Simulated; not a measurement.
# Sr2N4C2Si2Rh4, PBE: a self-consistent calculation at fixed positions

Program: an electronic-structure code (development build), plane waves with its own PAW datasets. The cell is a stack of two films. It was generated, and needn't be a real material.

## Input

Lengths are in Å, energies in eV and positions fractional. Keys for the starting density, mixing and convergence are left out.

```yaml
crystal:
  lattice:
    - [3.838037, 0.011767, 0.000135]
    - [1.935772, 5.502933, -0.003287]
    - [0.000334, -0.005823, 9.549766]
  atoms:
    - { symbol: Sr, position: [0.069311, 0.850581, 0.18153] }
    - { symbol: Sr, position: [0.625512, 0.725291, 0.473249] }
    - { symbol: "N", position: [0.673152, 0.674841, 0.024665] }
    - { symbol: "N", position: [0.251374, 0.553724, 0.345404] }
    - { symbol: "N", position: [0.512887, 0.045913, 0.296593] }
    - { symbol: "N", position: [0.058052, 0.930779, 0.601308] }
    - { symbol: C, position: [0.777772, 0.432153, 0.011527] }
    - { symbol: C, position: [0.357008, 0.321526, 0.336993] }
    - { symbol: Si, position: [0.308032, 0.687992, 0.716863] }
    - { symbol: Si, position: [0.596999, 0.164153, 0.679278] }
    - { symbol: Rh, position: [0.975968, 0.43364, 0.699805] }
    - { symbol: Rh, position: [0.153182, 0.060734, 0.869072] }
    - { symbol: Rh, position: [0.539181, 0.365357, 0.875197] }
    - { symbol: Rh, position: [0.772529, 0.790089, 0.840027] }
kpoints:
  mp_grid: { grid: [5, 4, 2], shift: [0.5, 0.0, 0.5] }
magnetization:
  spin_polarized: false
scf:
  occupations: { method: fermi_dirac, width: 0.019 }
  lower_state_search: "off"
hamiltonian:
  pseudopotentials: { kind: paw }
  xc: pbe
basis:
  ecutwfc: 420
```

## Result

- Free energy: -36004.3466 eV per cell, -2571.7390 eV per atom (its zero depends on the PAW datasets)
- Energy extrapolated to zero smearing: -36004.3448 eV per cell
- Valence electrons: 124
- k-points at the start of the run: 20
- Spin: not polarised

Electrons near each atom are the smooth valence density's integral over a sphere (radii in Å: Sr 1.40, N 1.02, C 1.06, Si 1.40, Rh 1.40). The spheres may overlap, only waves up to 11 Å⁻¹ are summed, and the values aren't ionic charges.

| Atom | Electrons |
|---|---|
| Sr 1 | 8.24 |
| Sr 2 | 8.35 |
| N 3 | 5.18 |
| N 4 | 5.28 |
| N 5 | 4.81 |
| N 6 | 4.87 |
| C 7 | 4.52 |
| C 8 | 4.24 |
| Si 9 | 4.82 |
| Si 10 | 4.01 |
| Rh 11 | 16.96 |
| Rh 12 | 16.64 |
| Rh 13 | 17.34 |
| Rh 14 | 17.06 |

Long-wave Fourier components of the smooth valence density, as its integral over the cell times exp(-iG·r), in electrons:

| h k l | d, Å | Re | Im |
|---|---|---|---|
| 0 0 1 | 9.550 | 17.3 | 39.2 |
| 0 1 0 | 5.497 | -4.43 | 7.31 |
| 0 0 2 | 4.775 | -18.0 | 29.7 |
| 0 1 -1 | 4.767 | -3.74 | 2.23 |
| 0 1 1 | 4.762 | 12.6 | -10.5 |
| 1 1 0 | 3.630 | -6.49 | -5.24 |
| 1 0 0 | 3.617 | 5.11 | 6.89 |
| 0 1 -2 | 3.607 | -5.42 | 0.48 |
| 0 1 2 | 3.603 | 4.78 | 9.96 |
| 1 1 -1 | 3.394 | -4.46 | 3.20 |
| 1 1 1 | 3.393 | 18.6 | -9.48 |
| 1 0 1 | 3.383 | -12.3 | 17.5 |
| 1 0 -1 | 3.382 | 8.02 | -5.01 |
| 0 0 3 | 3.183 | -11.0 | 9.74 |

This state isn't known to be the ground state.
